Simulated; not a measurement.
# C8Tb4, PBE: a self-consistent calculation at fixed positions

Program: an electronic-structure code (development build), plane waves with its own PAW datasets. The cell is a slab in vacuum. It was generated, and needn't be a real material.

## Input

Lengths are in Å, energies in eV and positions fractional. Keys for the starting density, mixing and convergence are left out.

```yaml
crystal:
  lattice:
    - [3.753443, 0.0, 0.0]
    - [1.889822, -3.735794, 0.0]
    - [0.0, 0.0, 25.270197]
  atoms:
    - { symbol: C, position: [0.342926, 0.50151, 0.021213] }
    - { symbol: C, position: [0.054143, 0.063931, 0.154542] }
    - { symbol: C, position: [0.717979, 0.583594, 0.27971] }
    - { symbol: C, position: [0.476973, 0.112097, 0.40444] }
    - { symbol: C, position: [0.496383, 0.214642, 0.056018] }
    - { symbol: C, position: [0.145479, 0.749873, 0.176311] }
    - { symbol: C, position: [0.927852, 0.257144, 0.303478] }
    - { symbol: C, position: [0.646214, 0.811812, 0.434722] }
    - { symbol: Tb, position: [0.7977, 0.627743, 0.102329] }
    - { symbol: Tb, position: [0.484986, 0.188193, 0.228711] }
    - { symbol: Tb, position: [0.185479, 0.692046, 0.354659] }
    - { symbol: Tb, position: [0.90275, 0.24692, 0.478668] }
kpoints:
  mp_grid: { grid: [5, 5, 1], shift: [0.0, 0.0, 0.0] }
magnetization:
  spin_polarized: false
scf:
  occupations: { method: fermi_dirac }
  lower_state_search: "off"
hamiltonian:
  pseudopotentials: { kind: paw }
  xc: pbe
basis:
  ecutwfc: 420
```

## Result

- Free energy: -41759.4651 eV per cell, -3479.9554 eV per atom (its zero depends on the PAW datasets)
- Energy extrapolated to zero smearing: -41757.9097 eV per cell
- Valence electrons: 108
- k-points at the start of the run: 13
- Spin: not polarised

Electrons near each atom are the smooth valence density's integral over a sphere (radii in Å: C 1.06, Tb 1.40). The spheres may overlap, only waves up to 11 Å⁻¹ are summed, and the values aren't ionic charges.

| Atom | Electrons |
|---|---|
| C 1 | 3.72 |
| C 2 | 4.13 |
| C 3 | 4.03 |
| C 4 | 4.05 |
| C 5 | 3.92 |
| C 6 | 4.15 |
| C 7 | 4.03 |
| C 8 | 4.08 |
| Tb 9 | 16.81 |
| Tb 10 | 16.85 |
| Tb 11 | 16.85 |
| Tb 12 | 16.88 |

Long-wave Fourier components of the smooth valence density, as its integral over the cell times exp(-iG·r), in electrons:

| h k l | d, Å | Re | Im |
|---|---|---|---|
| 0 0 1 | 25.270 | -9.79 | -67.5 |
| 0 0 2 | 12.635 | 0.89 | 0.37 |
| 0 0 3 | 8.423 | -10.1 | -20.9 |
| 0 0 4 | 6.317 | 0.66 | 0.70 |
| 0 0 5 | 5.054 | -11.8 | -10.2 |
| 0 0 6 | 4.212 | 0.16 | 0.96 |
| 0 1 0 | 3.736 | -7.63 | -5.24 |
| 0 1 1 | 3.696 | -6.01 | 12.6 |
| 0 1 -1 | 3.696 | -7.86 | 6.24 |
| 0 0 7 | 3.610 | -23.4 | 0.85 |
| 0 1 2 | 3.583 | -7.23 | 0.07 |
| 0 1 -2 | 3.583 | -3.09 | -5.38 |
| 0 1 3 | 3.415 | 8.18 | 27.9 |
| 0 1 -3 | 3.415 | -25.3 | 8.93 |

This state isn't known to be the ground state.
